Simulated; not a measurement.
# CrO2Au, revPBE0: a self-consistent calculation at fixed positions

Program: an electronic-structure code (development build), plane waves with its own PAW datasets. The cell is a known structure type with other elements put in, then strained and with its atoms displaced. It was generated, and needn't be a real material.

## Input

Lengths are in Å, energies in eV and positions fractional. Keys for the starting density, mixing and convergence are left out.

```yaml
crystal:
  lattice:
    - [2.96358, -0.021483, -0.01933]
    - [-1.500395, 2.537794, 0.009521]
    - [-0.027551, -1.685042, 5.890782]
  atoms:
    - { symbol: Cr, position: [0.424862, 0.968641, 0.505152], spin: 3.0 }
    - { symbol: O, position: [0.10795, 0.189055, 0.32319], spin: 0.0 }
    - { symbol: O, position: [0.878891, 0.724529, 0.635215], spin: 0.0 }
    - { symbol: Au, position: [0.022667, 0.012901, 0.993912], spin: 0.0 }
kpoints:
  mp_grid: { grid: [7, 7, 3], shift: [0, 0, 0] }
magnetization:
  spin_polarized: true
scf:
  occupations: { method: fermi_dirac, width: 0.0787 }
hamiltonian:
  pseudopotentials: { kind: paw }
  xc: revpbe0
basis:
  ecutwfc: 420
```

## Result

- Free energy: -17672.3309 eV per cell, -4418.0827 eV per atom (its zero depends on the PAW datasets)
- Energy extrapolated to zero smearing: -17672.3309 eV per cell
- Valence electrons: 45
- k-points at the start of the run: 74
- Spin: collinear
- Total spin moment of the cell: about 3.0 μB

Electrons near each atom are the smooth valence density's integral over a sphere (radii in Å: Cr 1.40, O 0.95, Au 1.40). The spheres may overlap, only waves up to 11 Å⁻¹ are summed, and the values aren't ionic charges. The spin moments are the program's own, from other spheres that don't overlap.

| Atom | Electrons | Spin moment, μB |
|---|---|---|
| Cr 1 | 14.97 | 2.14 |
| O 2 | 5.87 | 0.02 |
| O 3 | 5.98 | 0.03 |
| Au 4 | 18.09 | 0.01 |

Long-wave Fourier components of the smooth valence density, as its integral over the cell times exp(-iG·r), in electrons:

| h k l | d, Å | Re | Im |
|---|---|---|---|
| 0 0 1 | 5.890 | -1.86 | 0.19 |
| 0 0 2 | 2.945 | 17.6 | -0.52 |
| 1 -1 0 | 2.550 | 7.61 | -4.24 |
| 1 0 0 | 2.510 | 8.20 | -4.85 |
| 0 1 -1 | 2.502 | 7.55 | -2.19 |
| 1 -1 1 | 2.462 | 18.5 | 1.62 |
| 1 0 -1 | 2.449 | 17.3 | 2.07 |
| 0 1 0 | 2.429 | 17.9 | 1.06 |
| 1 -1 -1 | 2.234 | 9.04 | 3.85 |
| 0 1 -2 | 2.194 | 8.54 | 0.54 |
| 1 0 1 | 2.191 | 8.20 | 1.17 |
| 1 0 -2 | 2.074 | -4.16 | -3.90 |
| 1 -1 2 | 2.069 | -5.00 | -1.49 |
| 0 1 1 | 2.055 | -4.49 | -3.64 |

This state isn't known to be the ground state. A hybrid can settle in a wrong state on a partly filled d or f shell, so these values are doubtful.
